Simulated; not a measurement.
# BaZn2Co2, r2SCAN with spin-orbit coupling: a self-consistent calculation at fixed positions

Program: an electronic-structure code (development build), plane waves with its own PAW datasets. The cell is a known structure type with other elements put in, then strained and with its atoms displaced. It was generated, and needn't be a real material.

## Input

Lengths are in Å, energies in eV and positions fractional. Keys for the starting density, mixing and convergence are left out.

```yaml
crystal:
  lattice:
    - [3.822235, 0.01624, 0.018146]
    - [-1.897053, 3.357742, -0.039769]
    - [0.029763, -0.058137, 6.297175]
  atoms:
    - { symbol: Ba, position: [0.988516, 0.983188, 0.004301] }
    - { symbol: Zn, position: [0.3298, 0.681677, 0.614028] }
    - { symbol: Zn, position: [0.674296, 0.339818, 0.375337] }
    - { symbol: Co, position: [0.337412, 0.673573, 0.260554], spin: 3, spin_axis: [0.00473, -0.00923, 0.99995] }
    - { symbol: Co, position: [0.663886, 0.345546, 0.733261], spin: -3, spin_axis: [0.00473, -0.00923, 0.99995] }
kpoints:
  mp_grid: { grid: [5, 5, 3], shift: [0.0, 0.0, 0.0] }
magnetization:
  noncollinear: true
  spin_orbit: true
scf:
  occupations: { method: fermi_dirac }
hamiltonian:
  pseudopotentials: { kind: paw_fr }
  xc: r2scan
basis:
  ecutwfc: 500
```

## Result

- Free energy: -22854.0571 eV per cell, -4570.8114 eV per atom (its zero depends on the PAW datasets)
- Energy extrapolated to zero smearing: -22854.0009 eV per cell
- Valence electrons: 68
- k-points at the start of the run: 75
- Spin: spinor wavefunctions
- Total spin moment of the cell: about (0.0, 0.0, -0.3) μB

Electrons near each atom are the smooth valence density's integral over a sphere (radii in Å: Ba 1.40, Zn 1.40, Co 1.39). The spheres may overlap, only waves up to 11 Å⁻¹ are summed, and the values aren't ionic charges. The spin moments are the program's own, under a smooth weight round each atom that overlaps its neighbours', so an atom can show some of a neighbour's spin and they needn't add up to the total.

| Atom | Electrons | Spin moment (x, y, z), μB |
|---|---|---|
| Ba 1 | 7.66 | 0.00, 0.00, 0.01 |
| Zn 2 | 11.75 | 0.00, 0.00, 0.01 |
| Zn 3 | 11.77 | 0.00, 0.00, -0.01 |
| Co 4 | 16.99 | 0.00, -0.01, 0.67 |
| Co 5 | 16.87 | -0.01, 0.01, -1.00 |

Long-wave Fourier components of the smooth valence density, as its integral over the cell times exp(-iG·r), in electrons:

| h k l | d, Å | Re | Im |
|---|---|---|---|
| 0 0 1 | 6.296 | -11.1 | -0.81 |
| 0 1 0 | 3.365 | -18.1 | 1.86 |
| 1 0 0 | 3.336 | -18.1 | 0.44 |
| 1 -1 0 | 3.311 | -18.1 | -1.34 |
| 0 0 2 | 3.148 | -20.6 | -1.09 |
| 0 1 -1 | 2.991 | -1.18 | 0.43 |
| 1 -1 1 | 2.952 | 23.6 | 1.31 |
| 1 0 -1 | 2.949 | 21.4 | -0.01 |
| 1 0 1 | 2.947 | -1.18 | 0.17 |
| 0 1 1 | 2.946 | 21.6 | -0.50 |
| 1 -1 -1 | 2.910 | -1.62 | -0.46 |
| 0 1 -2 | 2.320 | 2.96 | 0.60 |
| 1 -1 2 | 2.302 | 19.5 | 1.83 |
| 1 0 -2 | 2.290 | 21.5 | -1.07 |

This state isn't known to be the ground state.
